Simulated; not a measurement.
# LaGaIr2B2, r2SCAN: a self-consistent calculation at fixed positions

Program: an electronic-structure code (development build), plane waves with its own PAW datasets. The cell is a crystal's, with a point defect. It was generated, and needn't be a real material.

## Input

Lengths are in Å, energies in eV and positions fractional. Keys for the starting density, mixing and convergence are left out.

```yaml
crystal:
  lattice:
    - [5.721087, -0.165459, -0.028295]
    - [-3.003835, 4.845222, 0.04563]
    - [-0.015906, 0.020435, 3.181911]
  atoms:
    - { symbol: La, position: [0.004008, 0.995803, 0.98132] }
    - { symbol: Ga, position: [0.526479, 0.002438, 0.537238] }
    - { symbol: Ir, position: [0.503211, 0.503374, 0.513543] }
    - { symbol: Ir, position: [0.993845, 0.477399, 0.511081] }
    - { symbol: B, position: [0.317455, 0.647646, 0.965859] }
    - { symbol: B, position: [0.654164, 0.340669, 0.024733] }
kpoints:
  mp_grid: { grid: [4, 4, 6], shift: [0.0, 0.0, 0.0] }
magnetization:
  spin_polarized: false
scf:
  occupations: { method: gaussian, width: 0.0132 }
  lower_state_search: "off"
hamiltonian:
  pseudopotentials: { kind: paw }
  xc: r2scan
basis:
  ecutwfc: 500
```

## Result

- Free energy: -34267.4548 eV per cell, -5711.2425 eV per atom (its zero depends on the PAW datasets)
- Energy extrapolated to zero smearing: -34267.4544 eV per cell
- Valence electrons: 64
- k-points at the start of the run: 52
- Spin: not polarised

Electrons near each atom are the smooth valence density's integral over a sphere (radii in Å: La 1.40, Ga 1.40, Ir 1.40, B 1.15). The spheres may overlap, only waves up to 11 Å⁻¹ are summed, and the values aren't ionic charges.

| Atom | Electrons |
|---|---|
| La 1 | 8.34 |
| Ga 2 | 12.46 |
| Ir 3 | 16.21 |
| Ir 4 | 16.24 |
| B 5 | 2.91 |
| B 6 | 2.92 |

Long-wave Fourier components of the smooth valence density, as its integral over the cell times exp(-iG·r), in electrons:

| h k l | d, Å | Re | Im |
|---|---|---|---|
| 1 -1 0 | 5.030 | -5.56 | 2.66 |
| 1 0 0 | 4.775 | -5.91 | 2.26 |
| 0 1 0 | 4.756 | -11.5 | -1.72 |
| 0 0 1 | 3.182 | -22.9 | 4.46 |
| 2 -1 0 | 2.857 | -4.60 | -1.84 |
| 1 -2 0 | 2.844 | -3.14 | -1.52 |
| 1 -1 -1 | 2.707 | 11.2 | -0.94 |
| 1 1 0 | 2.706 | -2.99 | -0.14 |
| 1 -1 1 | 2.671 | 9.60 | -3.91 |
| 0 1 1 | 2.660 | 10.7 | 2.14 |
| 1 0 -1 | 2.650 | 10.1 | -0.35 |
| 1 0 1 | 2.646 | 10.1 | -3.78 |
| 0 1 -1 | 2.629 | 11.0 | 0.28 |
| 2 -2 0 | 2.515 | 25.6 | -4.52 |

This state isn't known to be the ground state.
